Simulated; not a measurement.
# Tl2Se6O2Cr6, r2SCAN: a self-consistent calculation at fixed positions

Program: an electronic-structure code (development build), plane waves with its own PAW datasets. The cell is a known structure type with other elements put in, at an estimated volume. It was generated, and needn't be a real material.

## Input

Lengths are in Å, energies in eV and positions fractional. Keys for the starting density, mixing and convergence are left out.

```yaml
crystal:
  lattice:
    - [6.591688, 0.0, 0.0]
    - [-2.320314, 6.803807, 0.0]
    - [-1.677723, -1.18366, 7.026037]
  atoms:
    - { symbol: Tl, position: [0.03837, 0.63687, 0.68988] }
    - { symbol: Tl, position: [0.96163, 0.36313, 0.31012] }
    - { symbol: Se, position: [0.3047, 0.66876, 0.95496] }
    - { symbol: Se, position: [0.6953, 0.33124, 0.04504] }
    - { symbol: Se, position: [0.2082, 0.68366, 0.44053] }
    - { symbol: Se, position: [0.7918, 0.31634, 0.55947] }
    - { symbol: Se, position: [0.8329, 0.82714, 0.71399] }
    - { symbol: Se, position: [0.1671, 0.17286, 0.28601] }
    - { symbol: O, position: [0.2294, 0.1284, 0.6736] }
    - { symbol: O, position: [0.7706, 0.8716, 0.3264] }
    - { symbol: Cr, position: [0.5111, 0.9879, 0.7549] }
    - { symbol: Cr, position: [0.4889, 0.0121, 0.2451] }
    - { symbol: Cr, position: [0.9457, 0.7504, 0.0949] }
    - { symbol: Cr, position: [0.0543, 0.2496, 0.9051] }
    - { symbol: Cr, position: [0.4738, 0.4645, 0.7075] }
    - { symbol: Cr, position: [0.5262, 0.5355, 0.2925] }
kpoints:
  mp_grid: { grid: [3, 3, 3], shift: [0.0, 0.0, 0.5] }
magnetization:
  spin_polarized: false
scf:
  occupations: { method: gaussian, width: 0.0766 }
  lower_state_search: "off"
hamiltonian:
  pseudopotentials: { kind: paw }
  xc: r2scan
basis:
  ecutwfc: 500
```

## Result

- Free energy: -77189.1745 eV per cell, -4824.3234 eV per atom (its zero depends on the PAW datasets)
- Energy extrapolated to zero smearing: -77189.1266 eV per cell
- Valence electrons: 218
- k-points at the start of the run: 14
- Spin: not polarised

Electrons near each atom are the smooth valence density's integral over a sphere (radii in Å: Tl 1.40, Se 1.40, O 0.95, Cr 1.40). The spheres may overlap, only waves up to 11 Å⁻¹ are summed, and the values aren't ionic charges.

| Atom | Electrons |
|---|---|
| Tl 1 | 12.14 |
| Tl 2 | 12.14 |
| Se 3 | 15.32 |
| Se 4 | 15.32 |
| Se 5 | 15.46 |
| Se 6 | 15.46 |
| Se 7 | 15.25 |
| Se 8 | 15.25 |
| O 9 | 5.42 |
| O 10 | 5.42 |
| Cr 11 | 12.71 |
| Cr 12 | 12.71 |
| Cr 13 | 12.71 |
| Cr 14 | 12.71 |
| Cr 15 | 12.71 |
| Cr 16 | 12.71 |

Long-wave Fourier components of the smooth valence density, as its integral over the cell times exp(-iG·r), in electrons:

| h k l | d, Å | Re | Im |
|---|---|---|---|
| 0 0 1 | 7.026 | -4.25 | 0.00 |
| 0 1 0 | 6.709 | -18.3 | 0.00 |
| 1 0 0 | 6.007 | 8.70 | 0.00 |
| 1 -1 0 | 5.548 | -17.5 | 0.00 |
| 1 0 -1 | 5.332 | 2.46 | 0.00 |
| 0 1 -1 | 5.313 | 14.9 | 0.00 |
| 1 -1 -1 | 4.612 | 4.41 | 0.00 |
| 0 1 1 | 4.494 | -8.48 | 0.00 |
| 1 -1 1 | 4.135 | 1.34 | 0.00 |
| 1 0 1 | 4.057 | -6.99 | 0.00 |
| 1 1 0 | 3.853 | 7.79 | 0.00 |
| 1 1 -1 | 3.841 | 21.8 | 0.00 |
| 0 0 2 | 3.513 | -31.4 | 0.00 |
| 1 -2 0 | 3.498 | -0.97 | 0.00 |

This state isn't known to be the ground state.
